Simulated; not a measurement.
# Ag6K2Se3S, a composed functional: a self-consistent calculation at fixed positions

Program: an electronic-structure code (development build), plane waves with its own PAW datasets. The cell is a crystal's, with a point defect. It was generated, and needn't be a real material.

## Input

Lengths are in Å, energies in eV and positions fractional. Keys for the starting density, mixing and convergence are left out.

```yaml
crystal:
  lattice:
    - [0.015907, 4.354539, 0.075875]
    - [8.279639, -2.147136, -0.162034]
    - [3.887903, -0.123063, -7.89461]
  atoms:
    - { symbol: Ag, position: [0.715412, 0.361552, 0.591821] }
    - { symbol: Ag, position: [0.297685, 0.603289, 0.433583] }
    - { symbol: K, position: [0.150312, 0.249058, 0.933459] }
    - { symbol: K, position: [0.835662, 0.727361, 0.044166] }
    - { symbol: Ag, position: [0.632141, 0.222882, 0.355841] }
    - { symbol: Ag, position: [0.365541, 0.835636, 0.645964] }
    - { symbol: Se, position: [0.468753, 0.076425, 0.755076] }
    - { symbol: S, position: [0.460597, 0.951014, 0.242666] }
    - { symbol: Se, position: [0.243403, 0.409046, 0.291911] }
    - { symbol: Se, position: [0.753626, 0.595264, 0.686034] }
    - { symbol: Ag, position: [0.089209, 0.135564, 0.620766] }
    - { symbol: Ag, position: [0.970419, 0.900597, 0.401104] }
kpoints:
  mp_grid: { grid: [4, 3, 3], shift: [0.5, 0.5, 0.5] }
magnetization:
  spin_polarized: false
scf:
  occupations: { method: cold, width: 0.0444 }
  lower_state_search: "off"
hamiltonian:
  pseudopotentials: { kind: paw }
  xc: { exchange: r2scan, correlation: pbe }
basis:
  ecutwfc: 500
```

## Result

- Free energy: -66048.0473 eV per cell, -5504.0039 eV per atom (its zero depends on the PAW datasets)
- Energy extrapolated to zero smearing: -66048.0473 eV per cell
- Valence electrons: 186
- k-points at the start of the run: 18
- Spin: not polarised

Electrons near each atom are the smooth valence density's integral over a sphere (radii in Å: Ag 1.40, K 1.40, Se 1.40, S 1.32). The spheres may overlap, only waves up to 11 Å⁻¹ are summed, and the values aren't ionic charges.

| Atom | Electrons |
|---|---|
| Ag 1 | 18.47 |
| Ag 2 | 18.10 |
| K 3 | 7.84 |
| K 4 | 7.82 |
| Ag 5 | 18.09 |
| Ag 6 | 18.01 |
| Se 7 | 15.99 |
| S 8 | 5.35 |
| Se 9 | 15.21 |
| Se 10 | 15.13 |
| Ag 11 | 18.58 |
| Ag 12 | 18.14 |

Long-wave Fourier components of the smooth valence density, as its integral over the cell times exp(-iG·r), in electrons:

| h k l | d, Å | Re | Im |
|---|---|---|---|
| 0 0 1 | 7.832 | -74.2 | 14.4 |
| 0 1 0 | 7.379 | 4.86 | -13.0 |
| 0 1 1 | 7.273 | 2.10 | 16.4 |
| 0 1 -1 | 4.453 | 3.52 | -9.38 |
| 0 1 2 | 4.383 | -2.13 | 10.7 |
| 1 0 0 | 4.200 | -9.19 | -8.40 |
| 1 -1 0 | 4.150 | -4.28 | -13.1 |
| 0 2 1 | 4.144 | 19.7 | -4.65 |
| 1 -1 -1 | 3.939 | -11.2 | 10.8 |
| 0 0 2 | 3.916 | -12.9 | -4.19 |
| 1 0 1 | 3.859 | -4.75 | -5.04 |
| 0 2 0 | 3.689 | -8.08 | -2.41 |
| 0 2 2 | 3.636 | -19.0 | 5.58 |
| 1 0 -1 | 3.562 | 10.8 | 10.8 |

This state isn't known to be the ground state.
